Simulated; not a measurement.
# Ce3GaBr3, PBE: a self-consistent calculation at fixed positions

Program: an electronic-structure code (development build), plane waves with its own PAW datasets. The cell is disordered. It was generated, and needn't be a real material.

## Input

Lengths are in Å, energies in eV and positions fractional. Keys for the starting density, mixing and convergence are left out.

```yaml
crystal:
  lattice:
    - [5.740183, 0.833675, 0.106886]
    - [-0.683307, 5.224703, 1.510863]
    - [-1.56923, -0.300605, 7.667489]
  atoms:
    - { symbol: Ce, position: [0.086413, 0.086898, 0.610104] }
    - { symbol: Ce, position: [0.885589, 0.365456, 0.957799] }
    - { symbol: Ce, position: [0.327785, 0.793883, 0.108211] }
    - { symbol: Ga, position: [0.443164, 0.541417, 0.613819] }
    - { symbol: Br, position: [0.543607, 0.031679, 0.434524] }
    - { symbol: Br, position: [0.635503, 0.93117, 0.797058] }
    - { symbol: Br, position: [0.869048, 0.855048, 0.277689] }
kpoints:
  mp_grid: { grid: [3, 4, 3], shift: [0.0, 0.5, 0.0] }
magnetization:
  spin_polarized: false
scf:
  occupations: { method: fermi_dirac }
  lower_state_search: "off"
hamiltonian:
  pseudopotentials: { kind: paw }
  xc: pbe
basis:
  ecutwfc: 420
```

## Result

- Free energy: -31861.1380 eV per cell, -4551.5911 eV per atom (its zero depends on the PAW datasets)
- Energy extrapolated to zero smearing: -31860.5745 eV per cell
- Valence electrons: 70
- k-points at the start of the run: 18
- Spin: not polarised

Electrons near each atom are the smooth valence density's integral over a sphere (radii in Å: Ce 1.40, Ga 1.40, Br 1.40). The spheres may overlap, only waves up to 11 Å⁻¹ are summed, and the values aren't ionic charges.

| Atom | Electrons |
|---|---|
| Ce 1 | 9.27 |
| Ce 2 | 9.28 |
| Ce 3 | 9.26 |
| Ga 4 | 11.73 |
| Br 5 | 6.17 |
| Br 6 | 6.15 |
| Br 7 | 6.11 |

Long-wave Fourier components of the smooth valence density, as its integral over the cell times exp(-iG·r), in electrons:

| h k l | d, Å | Re | Im |
|---|---|---|---|
| 0 0 1 | 7.418 | -4.22 | 8.14 |
| 1 0 0 | 5.686 | -5.84 | -1.13 |
| 0 1 0 | 5.282 | 6.03 | 5.59 |
| 1 0 -1 | 5.016 | 8.53 | 7.89 |
| 0 1 1 | 4.974 | 4.52 | -4.11 |
| 1 0 1 | 4.136 | 8.15 | 1.18 |
| 1 1 0 | 4.013 | 9.88 | -8.27 |
| 1 -1 -1 | 3.873 | -12.3 | -10.1 |
| 0 1 -1 | 3.846 | -9.13 | 7.20 |
| 1 -1 0 | 3.741 | 1.22 | 11.5 |
| 0 0 2 | 3.709 | 4.88 | -12.2 |
| 1 1 1 | 3.627 | 0.72 | -3.13 |
| 0 1 2 | 3.506 | 0.11 | -0.85 |
| 1 1 -1 | 3.440 | -8.48 | -11.4 |

This state isn't known to be the ground state.
